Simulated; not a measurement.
# O3BaIr, PBE: a self-consistent calculation at fixed positions

Program: an electronic-structure code (development build), plane waves with its own PAW datasets. The cell is a crystal's, with a point defect. It was generated, and needn't be a real material.

## Input

Lengths are in Å, energies in eV and positions fractional. Keys for the starting density, mixing and convergence are left out.

```yaml
crystal:
  lattice:
    - [4.036065, -0.072676, -0.077634]
    - [-0.072676, 4.234408, 0.054418]
    - [-0.077634, 0.054418, 4.170985]
  atoms:
    - { symbol: O, position: [0.984717, 0.009325, 0.95698] }
    - { symbol: Ba, position: [0.521536, 0.46765, 0.522297] }
    - { symbol: O, position: [0.488846, 0.049131, 0.047249] }
    - { symbol: O, position: [0.9984, 0.492627, 0.991293] }
    - { symbol: Ir, position: [0.00377, 0.939437, 0.487583] }
kpoints:
  mp_grid: { grid: [5, 4, 4], shift: [0.0, 0.0, 0.0] }
magnetization:
  spin_polarized: false
scf:
  occupations: { method: tetrahedron }
  lower_state_search: "off"
hamiltonian:
  pseudopotentials: { kind: paw }
  xc: pbe
basis:
  ecutwfc: 420
```

## Result

- Free energy: -19578.3393 eV per cell, -3915.6679 eV per atom (its zero depends on the PAW datasets)
- Valence electrons: 45
- k-points at the start of the run: 42
- Spin: not polarised

Electrons near each atom are the smooth valence density's integral over a sphere (radii in Å: O 0.95, Ba 1.40, Ir 1.40). The spheres may overlap, only waves up to 11 Å⁻¹ are summed, and the values aren't ionic charges.

| Atom | Electrons |
|---|---|
| O 1 | 5.40 |
| Ba 2 | 7.54 |
| O 3 | 5.37 |
| O 4 | 5.36 |
| Ir 5 | 15.87 |

Long-wave Fourier components of the smooth valence density, as the integral over the cell of the density times exp(-iG·r), in electrons:

| h k l | d, Å | Re | Im |
|---|---|---|---|
| 0 1 0 | 4.231 | 11.0 | 1.50 |
| 0 0 1 | 4.168 | -3.21 | -0.09 |
| 1 0 0 | 4.032 | 12.0 | 0.60 |
| 0 1 1 | 3.007 | -2.20 | -6.23 |
| 1 -1 0 | 2.971 | 7.87 | -5.75 |
| 1 0 -1 | 2.953 | -2.07 | -1.55 |
| 0 1 -1 | 2.933 | -2.29 | -3.21 |
| 1 1 0 | 2.870 | 7.62 | 4.45 |
| 1 0 1 | 2.845 | -2.64 | 1.40 |
| 1 -1 -1 | 2.472 | -12.3 | 1.67 |
| 1 1 -1 | 2.374 | -12.9 | -3.56 |
| 1 -1 1 | 2.369 | -12.9 | 4.44 |
| 1 1 1 | 2.353 | -12.0 | -0.50 |
| 0 2 0 | 2.116 | 14.5 | 2.93 |

This state isn't known to be the ground state.
